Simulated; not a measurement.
# KTbS2, r2SCAN: a self-consistent calculation at fixed positions

Program: an electronic-structure code (development build), plane waves with its own PAW datasets. The cell is strained, with displaced atoms. It was generated, and needn't be a real material.

## Input

Lengths are in Å, energies in eV and positions fractional. Keys for the starting density, mixing and convergence are left out.

```yaml
crystal:
  lattice:
    - [3.914974, 0.047848, 0.023879]
    - [-1.916049, 3.447548, -0.039191]
    - [-1.900688, 1.076586, 7.166562]
  atoms:
    - { symbol: K, position: [0.033947, 0.040511, 0.00921] }
    - { symbol: Tb, position: [0.544914, 0.595189, 0.476496] }
    - { symbol: S, position: [0.176704, 0.776632, 0.706469] }
    - { symbol: S, position: [0.808348, 0.235768, 0.292635] }
kpoints:
  mp_grid: { grid: [5, 5, 3], shift: [0.5, 0.0, 0.0] }
magnetization:
  spin_polarized: false
scf:
  occupations: { method: gaussian, width: 0.139 }
  lower_state_search: standard
hamiltonian:
  pseudopotentials: { kind: paw }
  xc: r2scan
basis:
  ecutwfc: 500
```

## Result

- Free energy: -13313.0351 eV per cell, -3328.2588 eV per atom (its zero depends on the PAW datasets)
- Energy extrapolated to zero smearing: -13313.0351 eV per cell
- Valence electrons: 40
- k-points at the start of the run: 38
- Spin: not polarised

Electrons near each atom are the smooth valence density's integral over a sphere (radii in Å: K 1.40, Tb 1.40, S 1.32). The spheres may overlap, only waves up to 11 Å⁻¹ are summed, and the values aren't ionic charges.

| Atom | Electrons |
|---|---|
| K 1 | 7.90 |
| Tb 2 | 16.88 |
| S 3 | 5.41 |
| S 4 | 5.55 |

Long-wave Fourier components of the smooth valence density, as its integral over the cell times exp(-iG·r), in electrons:

| h k l | d, Å | Re | Im |
|---|---|---|---|
| 0 0 1 | 7.186 | -11.8 | -2.90 |
| 0 0 2 | 3.593 | 12.2 | 3.10 |
| 0 1 0 | 3.435 | -4.11 | 5.67 |
| 1 0 0 | 3.404 | -3.91 | 2.49 |
| 1 -1 -1 | 3.324 | -8.48 | -1.71 |
| 0 1 1 | 3.288 | 10.1 | -6.87 |
| 1 0 -1 | 3.279 | 10.4 | -6.28 |
| 1 -1 0 | 3.237 | 11.8 | 3.58 |
| 0 1 -1 | 2.939 | 18.1 | -8.85 |
| 1 0 1 | 2.907 | 19.8 | -2.62 |
| 1 -1 -2 | 2.837 | 20.7 | 1.35 |
| 1 0 -2 | 2.688 | -3.74 | 5.37 |
| 0 1 2 | 2.683 | -4.10 | 1.51 |
| 1 -1 1 | 2.681 | -1.77 | -4.52 |

This state isn't known to be the ground state.
